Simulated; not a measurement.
# Ge8Zr4, r2SCAN: a self-consistent calculation at fixed positions

Program: an electronic-structure code (development build), plane waves with its own PAW datasets. The cell is a crystal's, with a point defect. It was generated, and needn't be a real material.

## Input

Lengths are in Å, energies in eV and positions fractional. Keys for the starting density, mixing and convergence are left out.

```yaml
crystal:
  lattice:
    - [3.850329, -0.111525, 0.003804]
    - [2.145534, -7.709616, 0.215354]
    - [-0.00755, 0.214412, -7.182825]
  atoms:
    - { symbol: Ge, position: [0.743299, 0.488325, 0.375707] }
    - { symbol: Ge, position: [0.789165, 0.501997, 0.863027] }
    - { symbol: Ge, position: [0.263399, 0.516448, 0.119582] }
    - { symbol: Ge, position: [0.213407, 0.487494, 0.626513] }
    - { symbol: Zr, position: [0.117458, 0.78268, 0.364183] }
    - { symbol: Ge, position: [0.061868, 0.794298, 0.890802] }
    - { symbol: Zr, position: [0.913466, 0.219455, 0.116663] }
    - { symbol: Zr, position: [0.858429, 0.217714, 0.633132] }
    - { symbol: Ge, position: [0.461843, 0.106141, 0.365128] }
    - { symbol: Ge, position: [0.408053, 0.12293, 0.846898] }
    - { symbol: Ge, position: [0.610063, 0.867379, 0.133438] }
    - { symbol: Zr, position: [0.54138, 0.894795, 0.614493] }
kpoints:
  mp_grid: { grid: [5, 3, 3], shift: [0.0, 0.5, 0.5] }
magnetization:
  spin_polarized: false
scf:
  occupations: { method: fermi_dirac }
  lower_state_search: "off"
hamiltonian:
  pseudopotentials: { kind: paw }
  xc: r2scan
basis:
  ecutwfc: 500
```

## Result

- Free energy: -51202.4037 eV per cell, -4266.8670 eV per atom (its zero depends on the PAW datasets)
- Energy extrapolated to zero smearing: -51202.3087 eV per cell
- Valence electrons: 160
- k-points at the start of the run: 23
- Spin: not polarised

Electrons near each atom are the smooth valence density's integral over a sphere (radii in Å: Ge 1.40, Zr 1.40). The spheres may overlap, only waves up to 11 Å⁻¹ are summed, and the values aren't ionic charges.

| Atom | Electrons |
|---|---|
| Ge 1 | 13.17 |
| Ge 2 | 13.18 |
| Ge 3 | 13.16 |
| Ge 4 | 13.17 |
| Zr 5 | 10.37 |
| Ge 6 | 12.96 |
| Zr 7 | 10.06 |
| Zr 8 | 10.28 |
| Ge 9 | 13.39 |
| Ge 10 | 13.52 |
| Ge 11 | 13.24 |
| Zr 12 | 10.50 |

Long-wave Fourier components of the smooth valence density, as the integral over the cell of the density times exp(-iG·r), in electrons:

| h k l | d, Å | Re | Im |
|---|---|---|---|
| 0 1 0 | 7.635 | -5.39 | 0.59 |
| 0 0 1 | 7.174 | 3.15 | 0.39 |
| 0 1 -1 | 5.385 | -5.05 | 7.88 |
| 0 1 1 | 5.084 | 5.49 | 5.22 |
| 0 2 0 | 3.817 | 16.8 | 0.37 |
| 1 1 0 | 3.781 | -16.7 | 5.87 |
| 1 0 0 | 3.679 | -5.04 | 0.70 |
| 0 0 2 | 3.587 | -5.14 | 6.18 |
| 0 2 -1 | 3.453 | -8.86 | 0.89 |
| 1 1 -1 | 3.364 | 0.65 | 5.37 |
| 1 1 1 | 3.326 | -0.75 | -0.09 |
| 0 1 -2 | 3.321 | 1.19 | -0.32 |
| 1 0 1 | 3.293 | 10.2 | 7.33 |
| 0 2 1 | 3.292 | -5.12 | 1.25 |

This state isn't known to be the ground state.
